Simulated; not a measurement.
# RuAl, PBE: a self-consistent calculation at fixed positions

Program: an electronic-structure code (development build), plane waves with its own PAW datasets. The cell matches entry 1527371 of the Crystallography Open Database, at 1.050 times its volume per atom.

## Input

Lengths are in Å, energies in eV and positions fractional. Keys for the starting density, mixing and convergence are left out.

```yaml
crystal:
  lattice:
    - [3.040477, 0.0, 0.0]
    - [0.0, 3.040477, 0.0]
    - [0.0, 0.0, 3.040477]
  atoms:
    - { symbol: Ru, position: [0.5, 0.5, 0.5] }
    - { symbol: Al, position: [0.0, 0.0, 0.0] }
kpoints:
  mp_grid: { grid: [6, 6, 6], shift: [0.0, 0.0, 0.0] }
magnetization:
  spin_polarized: false
scf:
  occupations: { method: fermi_dirac }
  lower_state_search: "off"
hamiltonian:
  pseudopotentials: { kind: paw }
  xc: pbe
basis:
  ecutwfc: 420
```

## Result

- Free energy: -6417.4747 eV per cell, -3208.7374 eV per atom (its zero depends on the PAW datasets)
- Energy extrapolated to zero smearing: -6417.4459 eV per cell
- Valence electrons: 19
- k-points at the start of the run: 20
- Spin: not polarised

Electrons near each atom are the smooth valence density's integral over a sphere (radii in Å: Ru 1.40, Al 1.40). The spheres may overlap, only waves up to 11 Å⁻¹ are summed, and the values aren't ionic charges.

| Atom | Electrons |
|---|---|
| Ru 1 | 15.29 |
| Al 2 | 2.51 |

Long-wave Fourier components of the smooth valence density, as its integral over the cell times exp(-iG·r), in electrons:

| h k l | d, Å | Re | Im |
|---|---|---|---|
| 0 0 1 | 3.041 | -9.25 | 0.00 |
| 0 1 0 | 3.041 | -9.25 | 0.00 |
| 1 0 0 | 3.041 | -9.25 | 0.00 |
| 0 1 1 | 2.150 | 6.37 | 0.00 |
| 0 1 -1 | 2.150 | 6.37 | 0.00 |
| 1 0 1 | 2.150 | 6.37 | 0.00 |
| 1 0 -1 | 2.150 | 6.37 | 0.00 |
| 1 1 0 | 2.150 | 6.37 | 0.00 |
| 1 -1 0 | 2.150 | 6.37 | 0.00 |
| 1 1 1 | 1.755 | -4.69 | 0.00 |
| 1 1 -1 | 1.755 | -4.69 | 0.00 |
| 1 -1 1 | 1.755 | -4.69 | 0.00 |
| 1 -1 -1 | 1.755 | -4.69 | 0.00 |
| 0 0 2 | 1.520 | 3.07 | 0.00 |

This state isn't known to be the ground state.
